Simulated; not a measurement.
# KCrF6Cs2, a composed functional +U: a self-consistent calculation at fixed positions

Program: an electronic-structure code (development build), plane waves with its own PAW datasets. The cell is disordered. It was generated, and needn't be a real material.

## Input

Lengths are in Å, energies in eV and positions fractional. Keys for the starting density, mixing and convergence are left out.

```yaml
crystal:
  lattice:
    - [6.714601, 0.31095, -0.019593]
    - [1.078786, 5.294953, -0.006091]
    - [-0.490613, -0.304278, 5.928229]
  atoms:
    - { symbol: K, position: [0.53492, 0.44144, 0.834118] }
    - { symbol: Cr, position: [0.934607, 0.230239, 0.485677] }
    - { symbol: F, position: [0.129228, 0.242568, 0.79846] }
    - { symbol: F, position: [0.017682, 0.132735, 0.998989] }
    - { symbol: F, position: [0.336702, 0.534155, 0.446802] }
    - { symbol: F, position: [0.632173, 0.880052, 0.842397] }
    - { symbol: F, position: [0.794078, 0.914892, 0.53213] }
    - { symbol: F, position: [0.364735, 0.891656, 0.694463] }
    - { symbol: Cs, position: [0.984339, 0.652163, 0.122744] }
    - { symbol: Cs, position: [0.420773, 0.027444, 0.257955] }
  symmetry: { detect: false, time_reversal: true }
kpoints:
  mp_grid: { grid: [3, 4, 3], shift: [0.0, 0.0, 0.0] }
magnetization:
  spin_polarized: true
scf:
  occupations: { method: fermi_dirac }
  lower_state_search: "off"
hamiltonian:
  pseudopotentials: { kind: paw }
  xc:
    exchange: { pbe: { weight: 1.0, kappa: 1.062, mu: 0.2312 } }
    correlation: { pbe: 1.0 }
  hubbard:
    projectors: all-electron-ortho-atomic
    sites: [{ species: Cr, l: d, u_eff: 6.81 }]
basis:
  ecutwfc: 420
```

## Result

- Free energy: -21160.4416 eV per cell, -2116.0442 eV per atom (its zero depends on the PAW datasets)
- Energy extrapolated to zero smearing: -21160.4357 eV per cell
- Valence electrons: 83
- k-points at the start of the run: 19
- Spin: collinear
- Total spin moment of the cell: about -3.0 μB

Electrons near each atom are the smooth valence density's integral over a sphere (radii in Å: K 1.40, Cr 1.40, F 0.96, Cs 1.40). The spheres may overlap, only waves up to 11 Å⁻¹ are summed, and the values aren't ionic charges. The spin moments are the program's own, from other spheres that don't overlap.

| Atom | Electrons | Spin moment, μB |
|---|---|---|
| K 1 | 7.84 | -0.01 |
| Cr 2 | 12.84 | -3.77 |
| F 3 | 6.61 | 0.43 |
| F 4 | 6.61 | 0.38 |
| F 5 | 6.65 | 0.05 |
| F 6 | 6.57 | 0.38 |
| F 7 | 6.66 | 0.06 |
| F 8 | 6.52 | 0.51 |
| Cs 9 | 6.73 | 0.00 |
| Cs 10 | 6.73 | -0.01 |

Eigenvalues of the Hubbard occupation matrices (spin up; spin down):

- Cr 2 3d: 0.01 0.01 0.01 0.02 0.03; 0.94 0.97 0.98 0.99 1.00

Long-wave Fourier components of the smooth valence density, as its integral over the cell times exp(-iG·r), in electrons:

| h k l | d, Å | Re | Im |
|---|---|---|---|
| 1 0 0 | 6.500 | 5.45 | -0.97 |
| 0 0 1 | 5.927 | -7.24 | 11.6 |
| 0 1 0 | 5.233 | 11.2 | -8.32 |
| 1 1 0 | 4.660 | -0.81 | -11.0 |
| 1 0 -1 | 4.549 | -0.29 | 5.51 |
| 1 0 1 | 4.228 | -2.59 | -9.21 |
| 0 1 -1 | 4.019 | -2.11 | -1.05 |
| 1 1 -1 | 3.845 | -16.9 | -1.95 |
| 0 1 1 | 3.833 | 0.50 | 6.32 |
| 1 -1 0 | 3.668 | 6.10 | 23.4 |
| 1 1 1 | 3.505 | 1.24 | -2.78 |
| 2 0 0 | 3.250 | 13.4 | 9.92 |
| 1 -1 -1 | 3.130 | 12.3 | -20.4 |
| 2 1 0 | 3.117 | -5.05 | -11.4 |

This state isn't known to be the ground state.
